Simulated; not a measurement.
# Pr2Co2SiC, a composed functional: a self-consistent calculation at fixed positions

Program: an electronic-structure code (development build), plane waves with its own PAW datasets. The cell matches entry 4338730 of the Crystallography Open Database, at 1.028 times its volume per atom.

## Input

Lengths are in Å, energies in eV and positions fractional. Keys for the starting density, mixing and convergence are left out.

```yaml
crystal:
  lattice:
    - [-2.020166, 3.081855, 4.536756]
    - [4.040332, 0.0, 0.0]
    - [2.020166, 3.081855, -4.536756]
  atoms:
    - { symbol: Pr, position: [0.30991, 0.80991, 0.69009] }
    - { symbol: Pr, position: [0.69009, 0.19009, 0.30991] }
    - { symbol: Co, position: [0.7956, 0.5, 0.7956] }
    - { symbol: Co, position: [0.2044, 0.5, 0.2044] }
    - { symbol: Si, position: [0.0, 0.0, 0.0] }
    - { symbol: C, position: [0.5, 0.5, 0.5] }
kpoints:
  mp_grid: { grid: [4, 5, 4], shift: [0.0, 0.0, 0.0] }
magnetization:
  spin_polarized: false
scf:
  occupations: { method: fermi_dirac, width: 0.0525 }
  lower_state_search: "off"
hamiltonian:
  pseudopotentials: { kind: paw }
  xc: { exchange: { rpbe: 0.29, b88: 0.71 }, correlation: pbe }
basis:
  ecutwfc: 420
```

## Result

- Free energy: -25069.4344 eV per cell, -4178.2391 eV per atom (its zero depends on the PAW datasets)
- Energy extrapolated to zero smearing: -25069.2592 eV per cell
- Valence electrons: 68
- k-points at the start of the run: 27
- Spin: not polarised

Electrons near each atom are the smooth valence density's integral over a sphere (radii in Å: Pr 1.40, Co 1.39, Si 1.40, C 1.06). The spheres may overlap, only waves up to 11 Å⁻¹ are summed, and the values aren't ionic charges.

| Atom | Electrons |
|---|---|
| Pr 1 | 10.41 |
| Pr 2 | 10.41 |
| Co 3 | 17.14 |
| Co 4 | 17.14 |
| Si 5 | 3.40 |
| C 6 | 3.88 |

Long-wave Fourier components of the smooth valence density, as its integral over the cell times exp(-iG·r), in electrons:

| h k l | d, Å | Re | Im |
|---|---|---|---|
| 0 0 1 | 5.099 | 0.97 | 0.00 |
| 1 0 0 | 5.099 | 0.97 | 0.00 |
| 1 0 -1 | 4.537 | 22.6 | 0.00 |
| 0 1 0 | 3.691 | -23.5 | 0.00 |
| 1 -1 -1 | 3.691 | -23.5 | 0.00 |
| 0 1 1 | 3.379 | -16.5 | 0.00 |
| 1 -1 0 | 3.379 | -16.5 | 0.00 |
| 1 0 1 | 3.082 | -6.25 | 0.00 |
| 1 0 -2 | 2.715 | 14.0 | 0.00 |
| 2 0 -1 | 2.715 | 14.0 | 0.00 |
| 0 1 -1 | 2.710 | 3.10 | 0.00 |
| 1 1 0 | 2.710 | 3.10 | 0.00 |
| 1 -1 -2 | 2.710 | 3.10 | 0.00 |
| 2 -1 -1 | 2.710 | 3.10 | 0.00 |

This state isn't known to be the ground state.
